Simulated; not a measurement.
# Hg2Se4Al2, PBE: a self-consistent calculation at fixed positions

Program: an electronic-structure code (development build), plane waves with its own PAW datasets. The cell is a known structure type with other elements put in, at an estimated volume. It was generated, and needn't be a real material.

## Input

Lengths are in Å, energies in eV and positions fractional. Keys for the starting density, mixing and convergence are left out.

```yaml
crystal:
  lattice:
    - [0.0, 6.139574, 0.0]
    - [6.139574, 0.0, 0.0]
    - [3.069787, 3.069787, -5.540666]
  atoms:
    - { symbol: Hg, position: [0.0, 0.0, 0.0] }
    - { symbol: Hg, position: [0.75, 0.25, 0.5] }
    - { symbol: Se, position: [0.375, 0.395, 0.75] }
    - { symbol: Se, position: [0.605, 0.125, 0.25] }
    - { symbol: Se, position: [0.875, 0.855, 0.75] }
    - { symbol: Se, position: [0.145, 0.625, 0.25] }
    - { symbol: Al, position: [0.5, 0.5, 0.0] }
    - { symbol: Al, position: [0.25, 0.75, 0.5] }
kpoints:
  mp_grid: { grid: [4, 4, 3], shift: [0.5, 0.5, 0.5] }
magnetization:
  spin_polarized: false
scf:
  occupations: { method: fermi_dirac }
  lower_state_search: "off"
hamiltonian:
  pseudopotentials: { kind: paw }
  xc: pbe
basis:
  ecutwfc: 420
```

## Result

- Free energy: -50580.4741 eV per cell, -6322.5593 eV per atom (its zero depends on the PAW datasets)
- Energy extrapolated to zero smearing: -50580.4118 eV per cell
- Valence electrons: 110
- k-points at the start of the run: 16
- Spin: not polarised

Electrons near each atom are the smooth valence density's integral over a sphere (radii in Å: Hg 1.40, Se 1.40, Al 1.40). The spheres may overlap, only waves up to 11 Å⁻¹ are summed, and the values aren't ionic charges.

| Atom | Electrons |
|---|---|
| Hg 1 | 18.68 |
| Hg 2 | 18.68 |
| Se 3 | 15.09 |
| Se 4 | 15.09 |
| Se 5 | 15.09 |
| Se 6 | 15.09 |
| Al 7 | 2.04 |
| Al 8 | 2.04 |

Long-wave Fourier components of the smooth valence density, as its integral over the cell times exp(-iG·r), in electrons:

| h k l | d, Å | Re | Im |
|---|---|---|---|
| 0 1 0 | 5.370 | 12.8 | -12.8 |
| 1 0 0 | 5.370 | 12.8 | 12.8 |
| 0 1 1 | 5.370 | 12.8 | 12.8 |
| 1 0 1 | 5.370 | 12.8 | -12.8 |
| 1 1 0 | 3.417 | 29.0 | 46.7 |
| 1 1 2 | 3.417 | 29.0 | -46.7 |
| 1 -1 1 | 3.417 | 29.0 | 46.7 |
| 1 -1 -1 | 3.417 | 29.0 | -46.7 |
| 0 1 -1 | 3.165 | 14.5 | 14.5 |
| 1 0 -1 | 3.165 | 14.5 | -14.5 |
| 0 1 2 | 3.165 | 14.5 | -14.5 |
| 1 0 2 | 3.165 | 14.5 | 14.5 |
| 0 2 1 | 3.070 | -17.0 | 0.00 |
| 2 0 1 | 3.070 | -17.0 | 0.00 |

This state isn't known to be the ground state.
